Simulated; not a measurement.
# ReNiF6, r2SCAN: a self-consistent calculation at fixed positions

Program: an electronic-structure code (development build), plane waves with its own PAW datasets. The cell is a known structure type with other elements put in, at an estimated volume. It was generated, and needn't be a real material.

## Input

Lengths are in Å, energies in eV and positions fractional. Keys for the starting density, mixing and convergence are left out.

```yaml
crystal:
  lattice:
    - [2.47120236, 4.2802459, 0.0]
    - [-2.47120236, 4.2802459, 0.0]
    - [0.0, -2.85349358, 4.42698076]
  atoms:
    - { symbol: Re, position: [0.5, 0.5, 0.5] }
    - { symbol: Ni, position: [0.0, 0.0, 0.0] }
    - { symbol: F, position: [0.239, 0.619, 0.76] }
    - { symbol: F, position: [0.902, 0.239, 0.76] }
    - { symbol: F, position: [0.619, 0.902, 0.76] }
    - { symbol: F, position: [0.761, 0.381, 0.24] }
    - { symbol: F, position: [0.098, 0.761, 0.24] }
    - { symbol: F, position: [0.381, 0.098, 0.24] }
kpoints:
  mp_grid: { grid: [5, 5, 4], shift: [0.5, 0.5, 0.5] }
magnetization:
  spin_polarized: false
scf:
  occupations: { method: gaussian, width: 0.0191 }
  lower_state_search: "off"
hamiltonian:
  pseudopotentials: { kind: paw }
  xc: r2scan
basis:
  ecutwfc: 500
```

## Result

- Free energy: -21582.1331 eV per cell, -2697.7666 eV per atom (its zero depends on the PAW datasets)
- Energy extrapolated to zero smearing: -21582.1316 eV per cell
- Valence electrons: 75
- k-points at the start of the run: 50
- Spin: not polarised

Electrons near each atom are the smooth valence density's integral over a sphere (radii in Å: Re 1.40, Ni 1.38, F 0.96). The spheres may overlap, only waves up to 11 Å⁻¹ are summed, and the values aren't ionic charges.

| Atom | Electrons |
|---|---|
| Re 1 | 13.75 |
| Ni 2 | 18.77 |
| F 3 | 6.77 |
| F 4 | 6.77 |
| F 5 | 6.77 |
| F 6 | 6.77 |
| F 7 | 6.77 |
| F 8 | 6.77 |

Long-wave Fourier components of the smooth valence density, as its integral over the cell times exp(-iG·r), in electrons:

| h k l | d, Å | Re | Im |
|---|---|---|---|
| 0 0 1 | 4.427 | 6.92 | 0.00 |
| 0 1 0 | 4.074 | 6.62 | 0.00 |
| 1 0 0 | 4.074 | 6.62 | 0.00 |
| 1 1 -1 | 4.074 | 6.62 | 0.00 |
| 1 1 0 | 3.598 | 27.0 | 0.00 |
| 0 1 -1 | 3.598 | 27.0 | 0.00 |
| 1 0 -1 | 3.598 | 27.0 | 0.00 |
| 1 0 1 | 2.623 | 17.0 | 0.00 |
| 0 1 1 | 2.623 | 17.0 | 0.00 |
| 1 1 -2 | 2.623 | 17.0 | 0.00 |
| 1 2 -1 | 2.471 | 4.60 | 0.00 |
| 2 1 -1 | 2.471 | 4.60 | 0.00 |
| 1 -1 0 | 2.471 | 4.60 | 0.00 |
| 0 1 -2 | 2.257 | 4.70 | 0.00 |

This state isn't known to be the ground state.
